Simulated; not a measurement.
# U2P4, PBE: a self-consistent calculation at fixed positions

Program: an electronic-structure code (development build), plane waves with its own PAW datasets. The cell matches entry 1538159 of the Crystallography Open Database, at 1.001 times its volume per atom.

## Input

Lengths are in Å, energies in eV and positions fractional. Keys for the starting density, mixing and convergence are left out.

```yaml
crystal:
  lattice:
    - [3.801781, 0.0, 0.0]
    - [0.0, 3.801781, 0.0]
    - [0.0, 0.0, 7.765637]
  atoms:
    - { symbol: U, position: [0.0, 0.5, 0.28] }
    - { symbol: U, position: [0.5, 0.0, 0.72] }
    - { symbol: P, position: [0.0, 0.5, 0.644] }
    - { symbol: P, position: [0.5, 0.0, 0.356] }
    - { symbol: P, position: [0.0, 0.0, 0.0] }
    - { symbol: P, position: [0.5, 0.5, 0.0] }
kpoints:
  mp_grid: { grid: [5, 5, 3], shift: [0.5, 0.5, 0.5] }
magnetization:
  spin_polarized: false
scf:
  occupations: { method: fermi_dirac }
  lower_state_search: "off"
hamiltonian:
  pseudopotentials: { kind: paw }
  xc: pbe
basis:
  ecutwfc: 420
```

## Result

- Free energy: -31208.8158 eV per cell, -5201.4693 eV per atom (its zero depends on the PAW datasets)
- Energy extrapolated to zero smearing: -31208.6228 eV per cell
- Valence electrons: 48
- k-points at the start of the run: 12
- Spin: not polarised

Electrons near each atom are the smooth valence density's integral over a sphere (radii in Å: U 1.40, P 1.39). The spheres may overlap, only waves up to 11 Å⁻¹ are summed, and the values aren't ionic charges.

| Atom | Electrons |
|---|---|
| U 1 | 10.98 |
| U 2 | 10.98 |
| P 3 | 4.75 |
| P 4 | 4.75 |
| P 5 | 4.54 |
| P 6 | 4.54 |

Long-wave Fourier components of the smooth valence density, as the integral over the cell of the density times exp(-iG·r), in electrons:

| h k l | d, Å | Re | Im |
|---|---|---|---|
| 0 0 1 | 7.766 | -1.25 | 0.00 |
| 0 0 2 | 3.883 | -10.4 | 0.00 |
| 0 1 1 | 3.414 | 0.00 | 9.32 |
| 0 1 -1 | 3.414 | 0.00 | -9.32 |
| 1 0 1 | 3.414 | 0.00 | -9.32 |
| 1 0 -1 | 3.414 | 0.00 | 9.32 |
| 0 1 2 | 2.716 | 0.00 | -0.48 |
| 0 1 -2 | 2.716 | 0.00 | 0.48 |
| 1 0 2 | 2.716 | 0.00 | 0.48 |
| 1 0 -2 | 2.716 | 0.00 | -0.48 |
| 1 1 0 | 2.688 | -8.74 | 0.00 |
| 1 -1 0 | 2.688 | -8.74 | 0.00 |
| 0 0 3 | 2.588 | 8.80 | 0.00 |
| 1 1 1 | 2.540 | 5.09 | 0.00 |

This state isn't known to be the ground state.
